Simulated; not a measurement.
# Zn2O2ClP2, a composed functional: a self-consistent calculation at fixed positions

Program: an electronic-structure code (development build), plane waves with its own PAW datasets. The cell is a known structure type with other elements put in, then strained and with its atoms displaced. It was generated, and needn't be a real material.

## Input

Lengths are in Å, energies in eV and positions fractional. Keys for the starting density, mixing and convergence are left out.

```yaml
crystal:
  lattice:
    - [2.592727, 4.609679, 0.162332]
    - [-2.290322, 4.435086, 0.053799]
    - [0.160705, 0.184766, 8.010945]
  atoms:
    - { symbol: Zn, position: [0.657427, 0.655999, 0.703173] }
    - { symbol: Zn, position: [0.311661, 0.337428, 0.314702] }
    - { symbol: O, position: [0.644781, 0.716988, 0.446474] }
    - { symbol: O, position: [0.336389, 0.311096, 0.55319] }
    - { symbol: Cl, position: [0.996643, 0.010363, 0.997952] }
    - { symbol: P, position: [0.592741, 0.71967, 0.245577] }
    - { symbol: P, position: [0.326646, 0.34822, 0.750838] }
kpoints:
  mp_grid: { grid: [4, 4, 3], shift: [0.0, 0.5, 0.0] }
magnetization:
  spin_polarized: false
scf:
  occupations: { method: fermi_dirac }
  lower_state_search: "off"
hamiltonian:
  pseudopotentials: { kind: paw }
  xc: { exchange: b88, correlation: pbe }
basis:
  ecutwfc: 420
```

## Result

- Free energy: -10390.7427 eV per cell, -1484.3918 eV per atom (its zero depends on the PAW datasets)
- Energy extrapolated to zero smearing: -10390.6707 eV per cell
- Valence electrons: 53
- k-points at the start of the run: 24
- Spin: not polarised

Electrons near each atom are the smooth valence density's integral over a sphere (radii in Å: Zn 1.40, O 0.95, Cl 1.28, P 1.39). The spheres may overlap, only waves up to 11 Å⁻¹ are summed, and the values aren't ionic charges.

| Atom | Electrons |
|---|---|
| Zn 1 | 10.89 |
| Zn 2 | 11.08 |
| O 3 | 5.69 |
| O 4 | 5.78 |
| Cl 5 | 6.06 |
| P 6 | 4.77 |
| P 7 | 4.96 |

Long-wave Fourier components of the smooth valence density, as its integral over the cell times exp(-iG·r), in electrons:

| h k l | d, Å | Re | Im |
|---|---|---|---|
| 0 0 1 | 7.999 | -11.9 | 0.50 |
| 1 1 0 | 4.511 | -13.5 | -1.31 |
| 1 0 0 | 4.413 | -13.8 | -2.09 |
| 0 1 0 | 4.170 | -10.5 | 0.15 |
| 1 1 1 | 4.006 | 22.2 | 0.69 |
| 0 0 2 | 4.000 | -6.91 | 1.65 |
| 1 0 1 | 3.963 | 3.89 | 1.15 |
| 1 1 -1 | 3.856 | 5.67 | -2.51 |
| 1 0 -1 | 3.773 | 22.0 | 2.08 |
| 0 1 -1 | 3.718 | 17.9 | 2.08 |
| 0 1 1 | 3.678 | 3.21 | -1.26 |
| 1 1 2 | 3.061 | 1.84 | 0.01 |
| 1 0 2 | 3.053 | 13.0 | 0.08 |
| 1 1 -2 | 2.928 | 11.3 | 3.62 |

This state isn't known to be the ground state.
